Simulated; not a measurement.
# Pd4Pb2La4, a composed functional: a self-consistent calculation at fixed positions

Program: an electronic-structure code (development build), plane waves with its own PAW datasets. The cell is disordered. It was generated, and needn't be a real material.

## Input

Lengths are in Å, energies in eV and positions fractional. Keys for the starting density, mixing and convergence are left out.

```yaml
crystal:
  lattice:
    - [7.118838, -0.164957, 0.542301]
    - [-0.769775, 6.750066, -0.578126]
    - [0.621842, -0.092587, 5.488744]
  atoms:
    - { symbol: Pd, position: [0.995448, 0.827801, 0.594553] }
    - { symbol: Pd, position: [0.388774, 0.72103, 0.554794] }
    - { symbol: Pd, position: [0.047527, 0.598829, 0.923017] }
    - { symbol: Pd, position: [0.718917, 0.041188, 0.578802] }
    - { symbol: Pb, position: [0.826703, 0.432712, 0.572185] }
    - { symbol: Pb, position: [0.176956, 0.447724, 0.276863] }
    - { symbol: La, position: [0.613382, 0.511807, 0.103143] }
    - { symbol: La, position: [0.316528, 0.23426, 0.657013] }
    - { symbol: La, position: [0.890743, 0.133737, 0.051563] }
    - { symbol: La, position: [0.421476, 0.936287, 0.059512] }
kpoints:
  mp_grid: { grid: [3, 3, 4], shift: [0.5, 0.0, 0.5] }
magnetization:
  spin_polarized: false
scf:
  occupations: { method: fermi_dirac, width: 0.0859 }
  lower_state_search: "off"
hamiltonian:
  pseudopotentials: { kind: paw }
  xc:
    exchange: { pbe: { weight: 1.0, kappa: 0.823, mu: 0.1043 } }
    correlation: pbe
basis:
  ecutwfc: 420
```

## Result

- Free energy: -75458.5750 eV per cell, -7545.8575 eV per atom (its zero depends on the PAW datasets)
- Energy extrapolated to zero smearing: -75458.4635 eV per cell
- Valence electrons: 144
- k-points at the start of the run: 18
- Spin: not polarised

Electrons near each atom are the smooth valence density's integral over a sphere (radii in Å: Pd 1.40, Pb 1.40, La 1.40). The spheres may overlap, only waves up to 11 Å⁻¹ are summed, and the values aren't ionic charges.

| Atom | Electrons |
|---|---|
| Pd 1 | 17.18 |
| Pd 2 | 17.20 |
| Pd 3 | 17.28 |
| Pd 4 | 17.26 |
| Pb 5 | 12.28 |
| Pb 6 | 12.34 |
| La 7 | 8.30 |
| La 8 | 8.23 |
| La 9 | 8.28 |
| La 10 | 8.22 |

Long-wave Fourier components of the smooth valence density, as its integral over the cell times exp(-iG·r), in electrons:

| h k l | d, Å | Re | Im |
|---|---|---|---|
| 1 0 0 | 6.960 | 16.4 | 0.21 |
| 0 1 0 | 6.722 | -9.29 | 16.0 |
| 0 0 1 | 5.404 | -23.3 | 19.1 |
| 1 -1 0 | 5.165 | -26.1 | 11.8 |
| 1 0 1 | 4.684 | -1.89 | 1.95 |
| 1 1 0 | 4.562 | 2.84 | 18.4 |
| 0 1 -1 | 4.409 | -1.44 | -17.9 |
| 1 -1 1 | 4.170 | 10.1 | -15.0 |
| 0 1 1 | 4.040 | -22.3 | 2.73 |
| 1 0 -1 | 3.947 | 12.3 | -14.8 |
| 1 1 1 | 3.583 | -23.4 | -3.02 |
| 2 0 0 | 3.480 | 4.86 | 9.24 |
| 1 -1 -1 | 3.411 | -13.7 | -2.64 |
| 1 1 -1 | 3.397 | -3.40 | -7.82 |

This state isn't known to be the ground state.
